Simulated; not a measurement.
# Sb4Pr2Pd2, PBE: a self-consistent calculation at fixed positions

Program: an electronic-structure code (development build), plane waves with its own PAW datasets. The cell matches entry 1526712 of the Crystallography Open Database, at 0.984 times its volume per atom.

## Input

Lengths are in Å, energies in eV and positions fractional. Keys for the starting density, mixing and convergence are left out.

```yaml
crystal:
  lattice:
    - [4.45235041, 0.0, 0.0]
    - [0.0, 4.45235041, 0.0]
    - [0.0, 0.0, 9.76654232]
  atoms:
    - { symbol: Sb, position: [0.75, 0.25, 0.5] }
    - { symbol: Sb, position: [0.25, 0.75, 0.5] }
    - { symbol: Sb, position: [0.25, 0.25, 0.6564] }
    - { symbol: Sb, position: [0.75, 0.75, 0.3436] }
    - { symbol: Pr, position: [0.25, 0.25, 0.2622], spin: 2.0 }
    - { symbol: Pr, position: [0.75, 0.75, 0.7378], spin: -2.0 }
    - { symbol: Pd, position: [0.75, 0.25, 0.0], spin: 1.0 }
    - { symbol: Pd, position: [0.25, 0.75, 0.0], spin: -1.0 }
kpoints:
  mp_grid: { grid: [4, 4, 2], shift: [0.5, 0.5, 0.5] }
magnetization:
  spin_polarized: true
scf:
  occupations: { method: cold, width: 0.2062 }
hamiltonian:
  pseudopotentials: { kind: paw }
  xc: pbe
basis:
  ecutwfc: 420
```

## Result

- Free energy: -53748.6193 eV per cell, -6718.5774 eV per atom (its zero depends on the PAW datasets)
- Energy extrapolated to zero smearing: -53748.6267 eV per cell
- Valence electrons: 122
- k-points at the start of the run: 4
- Spin: collinear
- Total spin moment of the cell: about 0.0 μB

Electrons near each atom are the smooth valence density's integral over a sphere (radii in Å: Sb 1.40, Pr 1.40, Pd 1.40). The spheres may overlap, only waves up to 11 Å⁻¹ are summed, and the values aren't ionic charges. The spin moments are the program's own, from other spheres that don't overlap.

| Atom | Electrons | Spin moment, μB |
|---|---|---|
| Sb 1 | 13.57 | 0.01 |
| Sb 2 | 13.57 | -0.01 |
| Sb 3 | 13.43 | 0.00 |
| Sb 4 | 13.43 | 0.00 |
| Pr 5 | 10.52 | 2.14 |
| Pr 6 | 10.52 | -2.14 |
| Pd 7 | 16.96 | 0.00 |
| Pd 8 | 16.96 | 0.00 |

Long-wave Fourier components of the smooth valence density, as its integral over the cell times exp(-iG·r), in electrons:

| h k l | d, Å | Re | Im |
|---|---|---|---|
| 0 0 1 | 9.767 | -11.1 | 0.00 |
| 0 0 2 | 4.883 | 27.1 | 0.00 |
| 0 1 1 | 4.051 | 2.42 | 0.00 |
| 0 1 -1 | 4.051 | -2.42 | 0.00 |
| 1 0 1 | 4.051 | 2.42 | 0.00 |
| 1 0 -1 | 4.051 | -2.42 | 0.00 |
| 0 1 2 | 3.290 | -15.4 | 0.00 |
| 0 1 -2 | 3.290 | 15.4 | 0.00 |
| 1 0 2 | 3.290 | -15.4 | 0.00 |
| 1 0 -2 | 3.290 | 15.4 | 0.00 |
| 0 0 3 | 3.256 | 27.6 | 0.00 |
| 1 1 0 | 3.148 | 12.2 | 0.00 |
| 1 -1 0 | 3.148 | -12.2 | 0.00 |
| 1 1 1 | 2.997 | 16.2 | 0.00 |

This state isn't known to be the ground state. An open f shell has many self-consistent states, and a run often ends in a higher one.
